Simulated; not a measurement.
# La2S2O2Pt2, PBE: a self-consistent calculation at fixed positions

Program: an electronic-structure code (development build), plane waves with its own PAW datasets. The cell is a known structure type with other elements put in, then strained and with its atoms displaced. It was generated, and needn't be a real material.

## Input

Lengths are in Å, energies in eV and positions fractional. Keys for the starting density, mixing and convergence are left out.

```yaml
crystal:
  lattice:
    - [3.900688, -0.042038, 0.036486]
    - [-0.042038, 3.911499, 0.011026]
    - [0.081306, 0.02457, 8.87239]
  atoms:
    - { symbol: La, position: [0.234612, 0.261955, 0.129984] }
    - { symbol: La, position: [0.77373, 0.743456, 0.870895] }
    - { symbol: S, position: [0.275456, 0.272858, 0.694874] }
    - { symbol: S, position: [0.735218, 0.745496, 0.306796] }
    - { symbol: O, position: [0.749315, 0.218471, 0.006643] }
    - { symbol: O, position: [0.259912, 0.747267, 0.008128] }
    - { symbol: Pt, position: [0.742336, 0.246184, 0.499971] }
    - { symbol: Pt, position: [0.264818, 0.758525, 0.511231] }
kpoints:
  mp_grid: { grid: [5, 5, 2], shift: [0.5, 0.0, 0.0] }
magnetization:
  spin_polarized: false
scf:
  occupations: { method: fermi_dirac }
  lower_state_search: "off"
hamiltonian:
  pseudopotentials: { kind: paw }
  xc: pbe
basis:
  ecutwfc: 420
```

## Result

- Free energy: -40493.5297 eV per cell, -5061.6912 eV per atom (its zero depends on the PAW datasets)
- Energy extrapolated to zero smearing: -40493.4282 eV per cell
- Valence electrons: 82
- k-points at the start of the run: 26
- Spin: not polarised

Electrons near each atom are the smooth valence density's integral over a sphere (radii in Å: La 1.40, S 1.32, O 0.95, Pt 1.40). The spheres may overlap, only waves up to 11 Å⁻¹ are summed, and the values aren't ionic charges.

| Atom | Electrons |
|---|---|
| La 1 | 8.53 |
| La 2 | 8.44 |
| S 3 | 5.42 |
| S 4 | 5.35 |
| O 5 | 5.82 |
| O 6 | 5.82 |
| Pt 7 | 16.97 |
| Pt 8 | 16.97 |

Long-wave Fourier components of the smooth valence density, as its integral over the cell times exp(-iG·r), in electrons:

| h k l | d, Å | Re | Im |
|---|---|---|---|
| 0 0 1 | 8.871 | -12.7 | 0.61 |
| 0 0 2 | 4.436 | 31.6 | -2.93 |
| 0 1 0 | 3.911 | 0.63 | 0.13 |
| 1 0 0 | 3.900 | -1.69 | 0.04 |
| 1 0 1 | 3.595 | 2.06 | -0.21 |
| 0 1 1 | 3.586 | -2.53 | -0.13 |
| 0 1 -1 | 3.571 | 1.91 | 0.33 |
| 1 0 -1 | 3.546 | 3.11 | -0.05 |
| 0 0 3 | 2.957 | -13.9 | 0.99 |
| 1 0 2 | 2.956 | -14.0 | 0.69 |
| 0 1 2 | 2.942 | -7.38 | 0.16 |
| 0 1 -2 | 2.925 | 11.3 | -0.13 |
| 1 0 -2 | 2.902 | 10.9 | -0.24 |
| 1 -1 0 | 2.792 | -17.2 | 1.39 |

This state isn't known to be the ground state.
